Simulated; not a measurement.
# Al2O2Cl2Ca2H2I2, a composed functional: a self-consistent calculation at fixed positions

Program: an electronic-structure code (development build), plane waves with its own PAW datasets. The cell is a stack of two films. It was generated, and needn't be a real material.

## Input

Lengths are in Å, energies in eV and positions fractional. Keys for the starting density, mixing and convergence are left out.

```yaml
crystal:
  lattice:
    - [3.659715, 0.00795, -0.087093]
    - [0.025569, 12.412304, -0.061712]
    - [-0.135028, -0.02975, 6.024173]
  atoms:
    - { symbol: Al, position: [0.691546, 0.562315, 0.198115] }
    - { symbol: Al, position: [0.177114, 0.002587, 0.161711] }
    - { symbol: O, position: [0.215193, 0.502186, 0.172508] }
    - { symbol: O, position: [0.676685, 0.063799, 0.192526] }
    - { symbol: Cl, position: [0.171906, 0.672518, 0.284005] }
    - { symbol: Cl, position: [0.724666, 0.898705, 0.05525] }
    - { symbol: Ca, position: [0.563297, 0.416857, 0.775286] }
    - { symbol: Ca, position: [0.090277, 0.097193, 0.493116] }
    - { symbol: H, position: [0.094357, 0.261018, 0.79799] }
    - { symbol: H, position: [0.599853, 0.256669, 0.501545] }
    - { symbol: I, position: [0.572935, 0.923663, 0.774044] }
    - { symbol: I, position: [0.104814, 0.581467, 0.511542] }
kpoints:
  mp_grid: { grid: [5, 2, 3], shift: [0.5, 0.5, 0.0] }
magnetization:
  spin_polarized: false
scf:
  occupations: { method: fermi_dirac }
  lower_state_search: "off"
hamiltonian:
  pseudopotentials: { kind: paw }
  xc: { exchange: { rpw86: 0.84, b88: 0.16 }, correlation: lyp }
basis:
  ecutwfc: 420
```

## Result

- Free energy: -23223.4892 eV per cell, -1935.2908 eV per atom (its zero depends on the PAW datasets)
- Energy extrapolated to zero smearing: -23223.4449 eV per cell
- Valence electrons: 88
- k-points at the start of the run: 15
- Spin: not polarised

Electrons near each atom are the smooth valence density's integral over a sphere (radii in Å: Al 1.40, O 0.95, Cl 1.28, Ca 1.40, H 0.66, I 1.40). The spheres may overlap, only waves up to 11 Å⁻¹ are summed, and the values aren't ionic charges.

| Atom | Electrons |
|---|---|
| Al 1 | 2.82 |
| Al 2 | 2.72 |
| O 3 | 5.72 |
| O 4 | 5.69 |
| Cl 5 | 7.23 |
| Cl 6 | 7.35 |
| Ca 7 | 8.36 |
| Ca 8 | 8.56 |
| H 9 | 0.59 |
| H 10 | 0.60 |
| I 11 | 16.04 |
| I 12 | 16.17 |

Long-wave Fourier components of the smooth valence density, as its integral over the cell times exp(-iG·r), in electrons:

| h k l | d, Å | Re | Im |
|---|---|---|---|
| 0 1 0 | 12.412 | 1.67 | 11.8 |
| 0 2 0 | 6.206 | 32.3 | -5.89 |
| 0 0 1 | 6.019 | -9.50 | 2.66 |
| 0 1 -1 | 5.437 | 8.61 | -5.21 |
| 0 1 1 | 5.395 | 13.0 | 5.62 |
| 0 2 -1 | 4.342 | 22.9 | 21.3 |
| 0 2 1 | 4.300 | -23.0 | 25.7 |
| 0 3 0 | 4.137 | 0.36 | 13.9 |
| 1 0 0 | 3.657 | -1.35 | -2.93 |
| 1 1 0 | 3.511 | -8.80 | 19.8 |
| 1 -1 0 | 3.504 | -14.1 | 16.4 |
| 0 3 -1 | 3.425 | 7.91 | -3.03 |
| 0 3 1 | 3.394 | -10.7 | -2.31 |
| 1 0 -1 | 3.191 | -7.73 | 27.8 |

This state isn't known to be the ground state.
